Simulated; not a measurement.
# TaO, PBE: a self-consistent calculation at fixed positions

Program: an electronic-structure code (development build), plane waves with its own PAW datasets. The cell is disordered. It was generated, and needn't be a real material.

## Input

Lengths are in Å, energies in eV and positions fractional. Keys for the starting density, mixing and convergence are left out.

```yaml
crystal:
  lattice:
    - [2.84483, 0.20452, -0.652369]
    - [0.488045, 2.891966, -0.427303]
    - [0.180599, -0.167291, 2.695583]
  atoms:
    - { symbol: Ta, position: [0.545042, 0.386956, 0.219727] }
    - { symbol: O, position: [0.172988, 0.91044, 0.753389] }
kpoints:
  mp_grid: { grid: [6, 6, 7], shift: [0.0, 0.5, 0.0] }
magnetization:
  spin_polarized: false
scf:
  occupations: { method: fermi_dirac }
  lower_state_search: "off"
hamiltonian:
  pseudopotentials: { kind: paw }
  xc: pbe
basis:
  ecutwfc: 420
```

## Result

- Free energy: -10498.7069 eV per cell, -5249.3534 eV per atom (its zero depends on the PAW datasets)
- Energy extrapolated to zero smearing: -10498.6864 eV per cell
- Valence electrons: 19
- k-points at the start of the run: 126
- Spin: not polarised

Electrons near each atom are the smooth valence density's integral over a sphere (radii in Å: Ta 1.40, O 0.95). The spheres may overlap, only waves up to 11 Å⁻¹ are summed, and the values aren't ionic charges.

| Atom | Electrons |
|---|---|
| Ta 1 | 11.66 |
| O 2 | 5.78 |

Long-wave Fourier components of the smooth valence density, as its integral over the cell times exp(-iG·r), in electrons:

| h k l | d, Å | Re | Im |
|---|---|---|---|
| 0 1 0 | 2.825 | -1.17 | -1.76 |
| 1 0 0 | 2.805 | -3.91 | -2.03 |
| 0 0 1 | 2.638 | 1.20 | -1.49 |
| 1 1 0 | 2.279 | 7.05 | 0.09 |
| 0 1 -1 | 2.101 | 3.61 | -5.96 |
| 1 0 -1 | 2.045 | -4.34 | -4.65 |
| 1 1 -1 | 1.953 | -2.22 | 0.50 |
| 1 0 1 | 1.818 | 2.64 | 3.97 |
| 0 1 1 | 1.792 | -3.45 | 3.92 |
| 1 -1 0 | 1.790 | 1.28 | -4.89 |
| 1 1 1 | 1.561 | 1.98 | 0.27 |
| 1 -1 1 | 1.499 | 0.73 | -1.23 |
| 1 -1 -1 | 1.464 | -0.45 | 0.56 |
| 0 2 0 | 1.413 | 0.86 | 2.76 |

This state isn't known to be the ground state.
